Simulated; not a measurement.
# O6Nd2Al2, r2SCAN: a self-consistent calculation at fixed positions

Program: an electronic-structure code (development build), plane waves with its own PAW datasets. The cell is disordered. It was generated, and needn't be a real material.

## Input

Lengths are in Å, energies in eV and positions fractional. Keys for the starting density, mixing and convergence are left out.

```yaml
crystal:
  lattice:
    - [4.540069, -0.025038, -0.23631]
    - [0.661818, 4.724044, -0.34453]
    - [-1.783838, 0.268476, 5.100258]
  atoms:
    - { symbol: O, position: [0.565147, 0.899766, 0.088503] }
    - { symbol: O, position: [0.351779, 0.048004, 0.812374] }
    - { symbol: O, position: [0.030355, 0.90723, 0.251439] }
    - { symbol: O, position: [0.732999, 0.180696, 0.177421] }
    - { symbol: O, position: [0.352643, 0.039901, 0.409585] }
    - { symbol: O, position: [0.350369, 0.720766, 0.845686] }
    - { symbol: Nd, position: [0.826958, 0.618347, 0.480342] }
    - { symbol: Nd, position: [0.178707, 0.401006, 0.079408] }
    - { symbol: Al, position: [0.800171, 0.982708, 0.879543] }
    - { symbol: Al, position: [0.440996, 0.356499, 0.651901] }
kpoints:
  mp_grid: { grid: [4, 4, 4], shift: [0.5, 0.5, 0.0] }
magnetization:
  spin_polarized: false
scf:
  occupations: { method: fermi_dirac }
  lower_state_search: standard
hamiltonian:
  pseudopotentials: { kind: paw }
  xc: r2scan
basis:
  ecutwfc: 500
```

## Result

- Free energy: -19159.6669 eV per cell, -1915.9667 eV per atom (its zero depends on the PAW datasets)
- Energy extrapolated to zero smearing: -19159.3975 eV per cell
- Valence electrons: 70
- k-points at the start of the run: 32
- Spin: not polarised

Electrons near each atom are the smooth valence density's integral over a sphere (radii in Å: O 0.95, Nd 1.40, Al 1.40). The spheres may overlap, only waves up to 11 Å⁻¹ are summed, and the values aren't ionic charges.

| Atom | Electrons |
|---|---|
| O 1 | 5.84 |
| O 2 | 5.89 |
| O 3 | 5.74 |
| O 4 | 5.80 |
| O 5 | 5.70 |
| O 6 | 5.79 |
| Nd 7 | 11.85 |
| Nd 8 | 11.85 |
| Al 9 | 3.52 |
| Al 10 | 3.14 |

Long-wave Fourier components of the smooth valence density, as its integral over the cell times exp(-iG·r), in electrons:

| h k l | d, Å | Re | Im |
|---|---|---|---|
| 0 0 1 | 5.007 | 6.31 | -10.1 |
| 0 1 0 | 4.737 | 5.07 | 3.26 |
| 1 0 0 | 4.177 | -1.89 | -5.55 |
| 1 0 -1 | 4.034 | -10.3 | -1.71 |
| 0 1 -1 | 3.466 | 6.40 | -2.34 |
| 0 1 1 | 3.417 | -1.61 | -8.03 |
| 1 1 0 | 3.341 | -12.5 | -1.79 |
| 1 1 -1 | 3.287 | -3.27 | 5.47 |
| 1 -1 0 | 2.960 | -5.96 | -2.66 |
| 1 -1 -1 | 2.893 | -6.48 | 20.4 |
| 1 0 1 | 2.742 | 2.02 | -12.7 |
| 1 0 -2 | 2.623 | -7.04 | 6.44 |
| 0 0 2 | 2.503 | 0.35 | 0.51 |
| 1 1 1 | 2.451 | 8.03 | 3.93 |

This state isn't known to be the ground state.
